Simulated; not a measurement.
# Mn2W2O8, PBE: a self-consistent calculation at fixed positions

Program: an electronic-structure code (development build), plane waves with its own PAW datasets. The cell is strained, with displaced atoms. It was generated, and needn't be a real material.

## Input

Lengths are in Å, energies in eV and positions fractional. Keys for the starting density, mixing and convergence are left out.

```yaml
crystal:
  lattice:
    - [4.960381, -0.051821, 0.076735]
    - [-0.061803, 5.749369, -0.009799]
    - [-0.022718, -0.007427, 4.986821]
  atoms:
    - { symbol: Mn, position: [0.491637, 0.672185, 0.248745] }
    - { symbol: Mn, position: [0.504202, 0.329225, 0.751924] }
    - { symbol: W, position: [0.011533, 0.18607, 0.256647] }
    - { symbol: W, position: [0.020727, 0.815466, 0.761503] }
    - { symbol: O, position: [0.196683, 0.103721, 0.964192] }
    - { symbol: O, position: [0.796274, 0.112597, 0.570376] }
    - { symbol: O, position: [0.774542, 0.894366, 0.056316] }
    - { symbol: O, position: [0.200357, 0.919473, 0.45163] }
    - { symbol: O, position: [0.225869, 0.378251, 0.413332] }
    - { symbol: O, position: [0.762855, 0.374048, 0.101881] }
    - { symbol: O, position: [0.739747, 0.624047, 0.606756] }
    - { symbol: O, position: [0.244443, 0.628171, 0.899912] }
kpoints:
  mp_grid: { grid: [4, 3, 4], shift: [0.5, 0.5, 0.5] }
magnetization:
  spin_polarized: false
scf:
  occupations: { method: fermi_dirac }
  lower_state_search: "off"
hamiltonian:
  pseudopotentials: { kind: paw }
  xc: pbe
basis:
  ecutwfc: 420
```

## Result

- Free energy: -33104.0005 eV per cell, -2758.6667 eV per atom (its zero depends on the PAW datasets)
- Energy extrapolated to zero smearing: -33103.7569 eV per cell
- Valence electrons: 106
- k-points at the start of the run: 24
- Spin: not polarised

Electrons near each atom are the smooth valence density's integral over a sphere (radii in Å: Mn 1.40, W 1.40, O 0.95). The spheres may overlap, only waves up to 11 Å⁻¹ are summed, and the values aren't ionic charges.

| Atom | Electrons |
|---|---|
| Mn 1 | 14.11 |
| Mn 2 | 14.13 |
| W 3 | 14.03 |
| W 4 | 13.54 |
| O 5 | 5.85 |
| O 6 | 5.72 |
| O 7 | 5.70 |
| O 8 | 5.79 |
| O 9 | 5.85 |
| O 10 | 5.71 |
| O 11 | 5.65 |
| O 12 | 5.84 |

Long-wave Fourier components of the smooth valence density, as its integral over the cell times exp(-iG·r), in electrons:

| h k l | d, Å | Re | Im |
|---|---|---|---|
| 0 1 0 | 5.748 | -1.44 | -0.76 |
| 0 0 1 | 4.987 | 0.69 | 0.51 |
| 1 0 0 | 4.960 | 2.29 | -1.92 |
| 1 -1 0 | 3.795 | 20.5 | 0.81 |
| 0 1 -1 | 3.772 | 0.33 | 2.18 |
| 0 1 1 | 3.761 | 0.12 | 1.27 |
| 1 1 0 | 3.716 | 22.2 | -2.72 |
| 1 0 1 | 3.536 | -1.22 | -0.08 |
| 1 0 -1 | 3.498 | 0.54 | 0.99 |
| 1 -1 1 | 3.035 | 29.8 | -1.53 |
| 1 -1 -1 | 3.005 | -31.5 | 0.42 |
| 1 1 1 | 2.989 | -30.0 | 3.61 |
| 1 1 -1 | 2.971 | 30.9 | -1.20 |
| 0 2 0 | 2.874 | -15.4 | -0.38 |

This state isn't known to be the ground state.
